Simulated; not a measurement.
# Rb3Au3Sb2, a composed functional: a self-consistent calculation at fixed positions

Program: an electronic-structure code (development build), plane waves with its own PAW datasets. The cell is strained, with displaced atoms. It was generated, and needn't be a real material.

## Input

Lengths are in Å, energies in eV and positions fractional. Keys for the starting density, mixing and convergence are left out.

```yaml
crystal:
  lattice:
    - [3.281719, 5.714464, 0.068016]
    - [-3.250734, 5.696575, 0.012827]
    - [-3.199132, 1.945268, 7.300288]
  atoms:
    - { symbol: Rb, position: [0.519879, 0.968172, 0.55098] }
    - { symbol: Rb, position: [0.026836, 0.88986, 0.258324] }
    - { symbol: Rb, position: [0.8869, 0.112615, 0.74789] }
    - { symbol: Au, position: [0.528057, 0.50599, 0.979746] }
    - { symbol: Au, position: [0.037974, 0.432402, 0.045344] }
    - { symbol: Au, position: [0.530969, 0.976468, 0.018196] }
    - { symbol: Sb, position: [0.231583, 0.552154, 0.778776] }
    - { symbol: Sb, position: [0.813728, 0.441914, 0.262069] }
kpoints:
  mp_grid: { grid: [3, 4, 3], shift: [0.5, 0.5, 0.0] }
magnetization:
  spin_polarized: false
scf:
  occupations: { method: gaussian, width: 0.0102 }
  lower_state_search: "off"
hamiltonian:
  pseudopotentials: { kind: paw }
  xc:
    exchange: { pbe: { weight: 1.0, kappa: 0.552, mu: 0.2681 } }
    correlation: lda
basis:
  ecutwfc: 420
```

## Result

- Free energy: -63040.0604 eV per cell, -7880.0076 eV per atom (its zero depends on the PAW datasets)
- Energy extrapolated to zero smearing: -63040.0604 eV per cell
- Valence electrons: 114
- k-points at the start of the run: 18
- Spin: not polarised

Electrons near each atom are the smooth valence density's integral over a sphere (radii in Å: Rb 1.40, Au 1.40, Sb 1.40). The spheres may overlap, only waves up to 11 Å⁻¹ are summed, and the values aren't ionic charges.

| Atom | Electrons |
|---|---|
| Rb 1 | 7.44 |
| Rb 2 | 7.50 |
| Rb 3 | 7.50 |
| Au 4 | 17.98 |
| Au 5 | 18.15 |
| Au 6 | 17.78 |
| Sb 7 | 13.43 |
| Sb 8 | 13.48 |

Long-wave Fourier components of the smooth valence density, as its integral over the cell times exp(-iG·r), in electrons:

| h k l | d, Å | Re | Im |
|---|---|---|---|
| 0 0 1 | 7.313 | 45.1 | -2.48 |
| 1 0 0 | 5.529 | -4.76 | 5.39 |
| 1 1 0 | 5.502 | -8.24 | -3.06 |
| 0 1 1 | 5.467 | -24.1 | -1.54 |
| 1 1 1 | 5.091 | -30.2 | 7.96 |
| 0 1 0 | 5.043 | -21.4 | -2.84 |
| 1 0 -1 | 5.001 | -27.2 | 9.85 |
| 1 0 1 | 3.990 | 5.04 | -11.5 |
| 1 1 -1 | 3.926 | 10.1 | -10.9 |
| 0 1 2 | 3.923 | 1.27 | -8.68 |
| 0 0 2 | 3.656 | 11.7 | -4.42 |
| 1 1 2 | 3.502 | -28.8 | 11.0 |
| 0 1 -1 | 3.480 | -15.1 | -4.61 |
| 1 0 -2 | 3.437 | -32.2 | 3.38 |

This state isn't known to be the ground state.
